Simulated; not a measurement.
# Na2Fe2O6, r2SCAN: a self-consistent calculation at fixed positions

Program: an electronic-structure code (development build), plane waves with its own PAW datasets. The cell is a slab in vacuum. It was generated, and needn't be a real material.

## Input

Lengths are in Å, energies in eV and positions fractional. Keys for the starting density, mixing and convergence are left out.

```yaml
crystal:
  lattice:
    - [5.096281, 0.0, 0.0]
    - [-0.000109, 7.118453, 0.0]
    - [0.0, 0.0, 19.50816959]
  atoms:
    - { symbol: Na, position: [0.557481, 0.740855, 0.45927012] }
    - { symbol: Na, position: [0.583921, 0.245515, 0.53276253] }
    - { symbol: Fe, position: [0.113596, 0.00481, 0.49145507] }
    - { symbol: Fe, position: [0.033985, 0.521257, 0.5006657] }
    - { symbol: O, position: [0.892237, 0.741932, 0.5019223] }
    - { symbol: O, position: [0.205536, 0.225307, 0.49289916] }
    - { symbol: O, position: [0.75826, 0.037665, 0.43571489] }
    - { symbol: O, position: [0.417855, 0.560915, 0.55672348] }
    - { symbol: O, position: [0.399707, 0.959856, 0.56428511] }
    - { symbol: O, position: [0.757473, 0.443932, 0.44519293] }
kpoints:
  mp_grid: { grid: [4, 3, 1], shift: [0.0, 0.0, 0.0] }
magnetization:
  spin_polarized: false
scf:
  occupations: { method: fermi_dirac }
  lower_state_search: "off"
hamiltonian:
  pseudopotentials: { kind: paw }
  xc: r2scan
efield:
  axis: 3
  dipole_correction: true
  amplitude: -0.036
basis:
  ecutwfc: 500
```

## Result

- Free energy: -15343.6403 eV per cell, -1534.3640 eV per atom (its zero depends on the PAW datasets)
- Energy extrapolated to zero smearing: -15343.4228 eV per cell
- Valence electrons: 86
- k-points at the start of the run: 7
- Spin: not polarised

Electrons near each atom are the smooth valence density's integral over a sphere (radii in Å: Na 1.40, Fe 1.40, O 0.95). The spheres may overlap, only waves up to 11 Å⁻¹ are summed, and the values aren't ionic charges.

| Atom | Electrons |
|---|---|
| Na 1 | 8.69 |
| Na 2 | 8.45 |
| Fe 3 | 16.14 |
| Fe 4 | 15.99 |
| O 5 | 5.60 |
| O 6 | 5.64 |
| O 7 | 5.33 |
| O 8 | 5.31 |
| O 9 | 5.33 |
| O 10 | 5.42 |

Long-wave Fourier components of the smooth valence density, as its integral over the cell times exp(-iG·r), in electrons:

| h k l | d, Å | Re | Im |
|---|---|---|---|
| 0 0 1 | 19.508 | -83.0 | -1.31 |
| 0 0 2 | 9.754 | 74.5 | 2.51 |
| 0 1 0 | 7.119 | 0.94 | 1.84 |
| 0 1 1 | 6.687 | 0.01 | -2.50 |
| 0 1 -1 | 6.687 | -1.34 | -0.94 |
| 0 0 3 | 6.503 | -62.3 | -3.53 |
| 0 1 2 | 5.750 | -1.62 | 2.86 |
| 0 1 -2 | 5.750 | 1.49 | -0.14 |
| 1 0 0 | 5.096 | 6.85 | -1.98 |
| 1 0 1 | 4.931 | -2.28 | -1.28 |
| 1 0 -1 | 4.931 | -13.2 | 6.14 |
| 0 0 4 | 4.877 | 48.2 | 4.28 |
| 0 1 3 | 4.801 | 3.75 | -2.94 |
| 0 1 -3 | 4.801 | -1.75 | 1.27 |

This state isn't known to be the ground state.
